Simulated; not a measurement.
# F12Ta2Pd, BLYP: a self-consistent calculation at fixed positions

Program: an electronic-structure code (development build), plane waves with its own PAW datasets. The cell is a known structure type with other elements put in, at an estimated volume. It was generated, and needn't be a real material.

## Input

Lengths are in Å, energies in eV and positions fractional. Keys for the starting density, mixing and convergence are left out.

```yaml
crystal:
  lattice:
    - [9.083653, 0.0, 0.0]
    - [-1.348246, 2.886169, 4.523547]
    - [-0.139399, -2.602832, 4.523547]
  atoms:
    - { symbol: F, position: [0.1305, 0.73, 0.2429] }
    - { symbol: F, position: [0.8695, 0.27, 0.7571] }
    - { symbol: F, position: [0.2028, 0.2856, 0.628] }
    - { symbol: F, position: [0.7972, 0.7144, 0.372] }
    - { symbol: F, position: [0.436, 0.7349, 0.2823] }
    - { symbol: F, position: [0.564, 0.2651, 0.7177] }
    - { symbol: F, position: [0.3712, 0.2704, 0.2008] }
    - { symbol: F, position: [0.6288, 0.7296, 0.7992] }
    - { symbol: F, position: [0.081, 0.258, 0.1814] }
    - { symbol: F, position: [0.919, 0.742, 0.8186] }
    - { symbol: Ta, position: [0.2694, 0.5109, 0.2237] }
    - { symbol: Ta, position: [0.7306, 0.4891, 0.7763] }
    - { symbol: F, position: [0.2775, 0.7342, 0.8237] }
    - { symbol: F, position: [0.7225, 0.2658, 0.1763] }
    - { symbol: Pd, position: [0.0, 0.0, 0.0] }
kpoints:
  mp_grid: { grid: [2, 4, 4], shift: [0.0, 0.0, 0.0] }
magnetization:
  spin_polarized: false
scf:
  occupations: { method: fermi_dirac }
  lower_state_search: "off"
hamiltonian:
  pseudopotentials: { kind: paw }
  xc: blyp
basis:
  ecutwfc: 420
```

## Result

- Free energy: -36639.4554 eV per cell, -2442.6304 eV per atom (its zero depends on the PAW datasets)
- Energy extrapolated to zero smearing: -36639.3703 eV per cell
- Valence electrons: 128
- k-points at the start of the run: 20
- Spin: not polarised

Electrons near each atom are the smooth valence density's integral over a sphere (radii in Å: F 0.96, Ta 1.40, Pd 1.40). The spheres may overlap, only waves up to 11 Å⁻¹ are summed, and the values aren't ionic charges.

| Atom | Electrons |
|---|---|
| F 1 | 6.75 |
| F 2 | 6.75 |
| F 3 | 6.74 |
| F 4 | 6.74 |
| F 5 | 6.75 |
| F 6 | 6.75 |
| F 7 | 6.75 |
| F 8 | 6.75 |
| F 9 | 6.75 |
| F 10 | 6.75 |
| Ta 11 | 12.26 |
| Ta 12 | 12.26 |
| F 13 | 6.73 |
| F 14 | 6.73 |
| Pd 15 | 17.08 |

Long-wave Fourier components of the smooth valence density, as its integral over the cell times exp(-iG·r), in electrons:

| h k l | d, Å | Re | Im |
|---|---|---|---|
| 1 0 0 | 8.768 | 14.8 | 0.00 |
| 0 1 0 | 4.758 | -12.7 | 0.00 |
| 1 -1 0 | 4.729 | 16.0 | 0.00 |
| 0 0 1 | 4.627 | 21.4 | 0.00 |
| 0 1 1 | 4.524 | 12.4 | 0.00 |
| 2 0 0 | 4.384 | -11.1 | 0.00 |
| 1 -1 -1 | 4.295 | -9.84 | 0.00 |
| 1 0 1 | 4.268 | -10.2 | 0.00 |
| 1 0 -1 | 3.937 | 38.2 | 0.00 |
| 1 1 1 | 3.792 | 36.9 | 0.00 |
| 1 1 0 | 3.789 | 15.7 | 0.00 |
| 2 -1 0 | 3.746 | 36.5 | 0.00 |
| 2 -1 -1 | 3.419 | 18.2 | 0.00 |
| 2 0 1 | 3.350 | 15.9 | 0.00 |

This state isn't known to be the ground state.
